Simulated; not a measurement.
# S2NaKCu2, ωPBEh: a self-consistent calculation at fixed positions

Program: an electronic-structure code (development build), plane waves with its own PAW datasets. The cell is a crystal's, with a point defect. It was generated, and needn't be a real material.

## Input

Lengths are in Å, energies in eV and positions fractional. Keys for the starting density, mixing and convergence are left out.

```yaml
crystal:
  lattice:
    - [4.201265, -0.000242, -0.000941]
    - [-0.000242, 4.196747, 0.002028]
    - [-0.001566, 0.003373, 6.971139]
  atoms:
    - { symbol: S, position: [0.308064, 0.258498, 0.735672], spin: 0.0 }
    - { symbol: S, position: [0.759761, 0.816285, 0.285331], spin: 0.0 }
    - { symbol: Na, position: [0.27447, 0.282701, 0.152224], spin: 0.0 }
    - { symbol: K, position: [0.702967, 0.731473, 0.84779], spin: 0.0 }
    - { symbol: Cu, position: [0.742008, 0.317066, 0.512966], spin: 1.0 }
    - { symbol: Cu, position: [0.238696, 0.763162, 0.511825], spin: 1.0 }
kpoints:
  mp_grid: { grid: [3, 3, 2], shift: [0, 0, 0] }
magnetization:
  spin_polarized: true
scf:
  occupations: { method: fermi_dirac }
hamiltonian:
  pseudopotentials: { kind: paw }
  xc: wpbeh
total_charge: -1
basis:
  ecutwfc: 420
```

## Result

The hybrid ran on the mesh above. Its free energy and density were then corrected to a 4×4×3 mesh, by adding the change that a PBE run showed between the two meshes.

- Free energy: -18076.7267 eV per cell, -3012.7878 eV per atom (its zero depends on the PAW datasets)
- Valence electrons: 69
- k-points at the start of the run: 10
- Spin: collinear, with every site's spin moment under 0.01 μB

Electrons near each atom are the smooth valence density's integral over a sphere (radii in Å: S 1.32, Na 1.40, K 1.40, Cu 1.40). The spheres may overlap, only waves up to 11 Å⁻¹ are summed, and the values aren't ionic charges.

| Atom | Electrons |
|---|---|
| S 1 | 5.43 |
| S 2 | 5.34 |
| Na 3 | 8.29 |
| K 4 | 8.02 |
| Cu 5 | 18.44 |
| Cu 6 | 18.38 |

Long-wave Fourier components of the smooth valence density, as its integral over the cell times exp(-iG·r), in electrons:

| h k l | d, Å | Re | Im |
|---|---|---|---|
| 0 0 1 | 6.971 | -28.2 | 2.51 |
| 1 0 0 | 4.201 | -3.88 | -0.92 |
| 0 1 0 | 4.197 | -6.21 | 0.11 |
| 1 0 -1 | 3.599 | 1.88 | 0.65 |
| 1 0 1 | 3.598 | -5.65 | -3.24 |
| 0 1 1 | 3.597 | -0.14 | -3.78 |
| 0 1 -1 | 3.594 | 7.51 | -1.04 |
| 0 0 2 | 3.486 | 20.0 | -5.23 |
| 1 -1 0 | 2.969 | -10.9 | -7.55 |
| 1 1 0 | 2.969 | 12.6 | -2.84 |
| 1 -1 -1 | 2.733 | 30.2 | 12.5 |
| 1 1 1 | 2.732 | -28.5 | 8.59 |
| 1 1 -1 | 2.731 | -36.1 | 1.75 |
| 1 -1 1 | 2.731 | 33.6 | 5.57 |

This state isn't known to be the ground state.
